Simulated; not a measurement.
# Zn2Fe2Sb2, PBE: a self-consistent calculation at fixed positions

Program: an electronic-structure code (development build), plane waves with its own PAW datasets. The cell is strained, with displaced atoms. It was generated, and needn't be a real material.

## Input

Lengths are in Å, energies in eV and positions fractional. Keys for the starting density, mixing and convergence are left out.

```yaml
crystal:
  lattice:
    - [-2.824939, 0.012039, 2.808664]
    - [2.825256, 0.018265, 2.808981]
    - [0.006225, 5.645596, 0.030304]
  atoms:
    - { symbol: Zn, position: [0.971116, 0.500352, 0.746123] }
    - { symbol: Zn, position: [0.478899, 0.039291, 0.231469] }
    - { symbol: Fe, position: [0.99357, 0.518168, 0.239327] }
    - { symbol: Fe, position: [0.50225, 0.992896, 0.754604] }
    - { symbol: Sb, position: [0.988043, 0.004849, 0.002193] }
    - { symbol: Sb, position: [0.491671, 0.534711, 0.519766] }
kpoints:
  mp_grid: { grid: [5, 5, 3], shift: [0.0, 0.0, 0.0] }
magnetization:
  spin_polarized: false
scf:
  occupations: { method: cold, width: 0.0267 }
  lower_state_search: "off"
hamiltonian:
  pseudopotentials: { kind: paw }
  xc: pbe
basis:
  ecutwfc: 420
```

## Result

- Free energy: -28562.3650 eV per cell, -4760.3942 eV per atom (its zero depends on the PAW datasets)
- Energy extrapolated to zero smearing: -28562.3646 eV per cell
- Valence electrons: 86
- k-points at the start of the run: 38
- Spin: not polarised

Electrons near each atom are the smooth valence density's integral over a sphere (radii in Å: Zn 1.40, Fe 1.40, Sb 1.40). The spheres may overlap, only waves up to 11 Å⁻¹ are summed, and the values aren't ionic charges.

| Atom | Electrons |
|---|---|
| Zn 1 | 11.92 |
| Zn 2 | 11.78 |
| Fe 3 | 16.09 |
| Fe 4 | 16.29 |
| Sb 5 | 13.91 |
| Sb 6 | 13.83 |

Long-wave Fourier components of the smooth valence density, as its integral over the cell times exp(-iG·r), in electrons:

| h k l | d, Å | Re | Im |
|---|---|---|---|
| 0 0 1 | 5.645 | 2.47 | 1.48 |
| 0 1 0 | 3.984 | 0.05 | 1.79 |
| 1 0 0 | 3.983 | -0.11 | 1.44 |
| 0 1 1 | 3.269 | 17.8 | 3.02 |
| 1 0 1 | 3.264 | 15.7 | -7.04 |
| 1 0 -1 | 3.245 | 20.4 | 9.13 |
| 0 1 -1 | 3.241 | 20.9 | -7.92 |
| 1 -1 0 | 2.825 | -21.1 | -2.39 |
| 0 0 2 | 2.823 | -21.5 | -5.48 |
| 1 1 0 | 2.809 | -21.4 | -1.07 |
| 1 -1 -1 | 2.529 | 2.53 | -1.81 |
| 1 1 1 | 2.526 | 1.92 | 2.56 |
| 1 -1 1 | 2.524 | -5.19 | -1.39 |
| 1 1 -1 | 2.504 | -4.97 | 0.97 |

This state isn't known to be the ground state.
